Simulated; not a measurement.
# Pd12Hf4, r2SCAN: a self-consistent calculation at fixed positions

Program: an electronic-structure code (development build), plane waves with its own PAW datasets. The cell is a crystal's, with a point defect. It was generated, and needn't be a real material.

## Input

Lengths are in Å, energies in eV and positions fractional. Keys for the starting density, mixing and convergence are left out.

```yaml
crystal:
  lattice:
    - [2.790114, 4.867198, -0.028016]
    - [-2.826818, 4.888389, 0.056041]
    - [-0.138096, 0.026582, 9.429074]
  atoms:
    - { symbol: Pd, position: [0.51367, 0.514336, 0.00656] }
    - { symbol: Pd, position: [0.507652, 0.033832, 0.497517] }
    - { symbol: Pd, position: [0.017671, 0.474678, 0.003447] }
    - { symbol: Pd, position: [0.497655, 0.501483, 0.48475] }
    - { symbol: Pd, position: [0.465681, 0.019728, 0.001267] }
    - { symbol: Pd, position: [0.002604, 0.456034, 0.50358] }
    - { symbol: Pd, position: [0.834388, 0.855309, 0.247175] }
    - { symbol: Hf, position: [0.182447, 0.693905, 0.748603] }
    - { symbol: Pd, position: [0.338382, 0.798021, 0.255065] }
    - { symbol: Pd, position: [0.185735, 0.166071, 0.740308] }
    - { symbol: Pd, position: [0.843729, 0.32977, 0.259368] }
    - { symbol: Pd, position: [0.64176, 0.167965, 0.743892] }
    - { symbol: Pd, position: [0.345648, 0.346118, 0.236036] }
    - { symbol: Hf, position: [0.691687, 0.639417, 0.731496] }
    - { symbol: Hf, position: [0.013011, 0.003289, 0.994115] }
    - { symbol: Hf, position: [0.979126, 0.965369, 0.484526] }
kpoints:
  mp_grid: { grid: [4, 4, 2], shift: [0.5, 0.0, 0.5] }
magnetization:
  spin_polarized: false
scf:
  occupations: { method: fermi_dirac }
  lower_state_search: "off"
hamiltonian:
  pseudopotentials: { kind: paw }
  xc: r2scan
basis:
  ecutwfc: 500
```

## Result

- Free energy: -146767.5717 eV per cell, -9172.9732 eV per atom (its zero depends on the PAW datasets)
- Energy extrapolated to zero smearing: -146767.4047 eV per cell
- Valence electrons: 320
- k-points at the start of the run: 16
- Spin: not polarised

Electrons near each atom are the smooth valence density's integral over a sphere (radii in Å: Pd 1.40, Hf 1.40). The spheres may overlap, only waves up to 11 Å⁻¹ are summed, and the values aren't ionic charges.

| Atom | Electrons |
|---|---|
| Pd 1 | 17.45 |
| Pd 2 | 17.52 |
| Pd 3 | 17.46 |
| Pd 4 | 17.54 |
| Pd 5 | 17.43 |
| Pd 6 | 17.51 |
| Pd 7 | 17.42 |
| Hf 8 | 24.24 |
| Pd 9 | 17.46 |
| Pd 10 | 17.60 |
| Pd 11 | 17.40 |
| Pd 12 | 17.53 |
| Pd 13 | 17.37 |
| Hf 14 | 24.10 |
| Hf 15 | 24.01 |
| Hf 16 | 24.15 |

Long-wave Fourier components of the smooth valence density, as the integral over the cell of the density times exp(-iG·r), in electrons:

| h k l | d, Å | Re | Im |
|---|---|---|---|
| 0 0 1 | 9.426 | -4.37 | 10.8 |
| 0 1 0 | 4.882 | 4.68 | 5.97 |
| 1 1 0 | 4.878 | 20.2 | 2.08 |
| 1 0 0 | 4.851 | 10.5 | -3.64 |
| 0 0 2 | 4.713 | 0.14 | -2.44 |
| 0 1 1 | 4.386 | -8.47 | -6.10 |
| 1 0 -1 | 4.354 | -1.93 | -10.4 |
| 1 1 1 | 4.342 | 5.86 | -16.2 |
| 1 1 -1 | 4.322 | -5.32 | -2.33 |
| 0 1 -1 | 4.286 | 10.5 | 1.66 |
| 1 0 1 | 4.274 | 2.66 | -11.7 |
| 0 1 2 | 3.440 | 18.4 | -8.33 |
| 1 0 -2 | 3.420 | 13.2 | -5.61 |
| 1 1 2 | 3.399 | 3.06 | 10.5 |

This state isn't known to be the ground state.
